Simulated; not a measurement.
# Zr2O8Ge2, r2SCAN: a self-consistent calculation at fixed positions

Program: an electronic-structure code (development build), plane waves with its own PAW datasets. The cell is a known structure type with other elements put in, at an estimated volume, with no exact symmetry. It was generated, and needn't be a real material.

## Input

Lengths are in Å, energies in eV and positions fractional. Keys for the starting density, mixing and convergence are left out.

```yaml
crystal:
  lattice:
    - [0.04255364, 4.82139727, -0.00850199]
    - [4.81335023, 0.04255364, 0.01636928]
    - [2.41020661, 2.44119136, -5.24398861]
  atoms:
    - { symbol: Zr, position: [0.492882, 0.481783, 0.993956] }
    - { symbol: Zr, position: [0.241924, 0.750015, 0.527923] }
    - { symbol: O, position: [0.261779, 0.329308, 0.841978] }
    - { symbol: O, position: [0.076491, 0.126762, 0.339459] }
    - { symbol: O, position: [0.904071, 0.753343, 0.849219] }
    - { symbol: O, position: [0.595824, 0.47293, 0.302101] }
    - { symbol: O, position: [0.456152, 0.923972, 0.665321] }
    - { symbol: O, position: [0.617722, 0.090119, 0.170261] }
    - { symbol: O, position: [0.824662, 0.441617, 0.709141] }
    - { symbol: O, position: [0.159131, 0.726714, 0.170582] }
    - { symbol: Ge, position: [0.032414, 0.986552, 0.964802] }
    - { symbol: Ge, position: [0.761947, 0.25162, 0.484665] }
kpoints:
  mp_grid: { grid: [4, 4, 4], shift: [0.5, 0.5, 0.5] }
magnetization:
  spin_polarized: false
scf:
  occupations: { method: fermi_dirac, width: 0.0897 }
  lower_state_search: "off"
hamiltonian:
  pseudopotentials: { kind: paw }
  xc: r2scan
basis:
  ecutwfc: 500
```

## Result

- Free energy: -21553.3015 eV per cell, -1796.1085 eV per atom (its zero depends on the PAW datasets)
- Energy extrapolated to zero smearing: -21553.3015 eV per cell
- Valence electrons: 100
- k-points at the start of the run: 32
- Spin: not polarised

Electrons near each atom are the smooth valence density's integral over a sphere (radii in Å: Zr 1.40, O 0.95, Ge 1.40). The spheres may overlap, only waves up to 11 Å⁻¹ are summed, and the values aren't ionic charges.

| Atom | Electrons |
|---|---|
| Zr 1 | 10.69 |
| Zr 2 | 10.39 |
| O 3 | 5.95 |
| O 4 | 5.93 |
| O 5 | 5.93 |
| O 6 | 5.90 |
| O 7 | 5.90 |
| O 8 | 5.79 |
| O 9 | 5.85 |
| O 10 | 5.87 |
| Ge 11 | 14.63 |
| Ge 12 | 14.78 |

Long-wave Fourier components of the smooth valence density, as the integral over the cell of the density times exp(-iG·r), in electrons:

| h k l | d, Å | Re | Im |
|---|---|---|---|
| 0 0 1 | 5.248 | 2.60 | 2.81 |
| 1 0 1 | 4.387 | 5.73 | -3.06 |
| 0 1 0 | 4.386 | 2.49 | -4.19 |
| 1 0 0 | 4.375 | 4.62 | 1.18 |
| 0 1 1 | 4.363 | -3.27 | 4.34 |
| 1 1 1 | 3.437 | 0.06 | 0.10 |
| 1 -1 0 | 3.376 | -2.63 | -10.3 |
| 1 1 0 | 2.878 | 27.1 | -0.89 |
| 1 1 2 | 2.872 | 28.5 | 5.27 |
| 1 -1 1 | 2.849 | 29.5 | -2.78 |
| 0 1 -1 | 2.839 | 6.90 | 8.25 |
| 1 0 2 | 2.836 | 3.93 | 10.7 |
| 1 -1 -1 | 2.830 | 26.4 | -5.71 |
| 1 0 -1 | 2.827 | 3.38 | -10.8 |

This state isn't known to be the ground state.
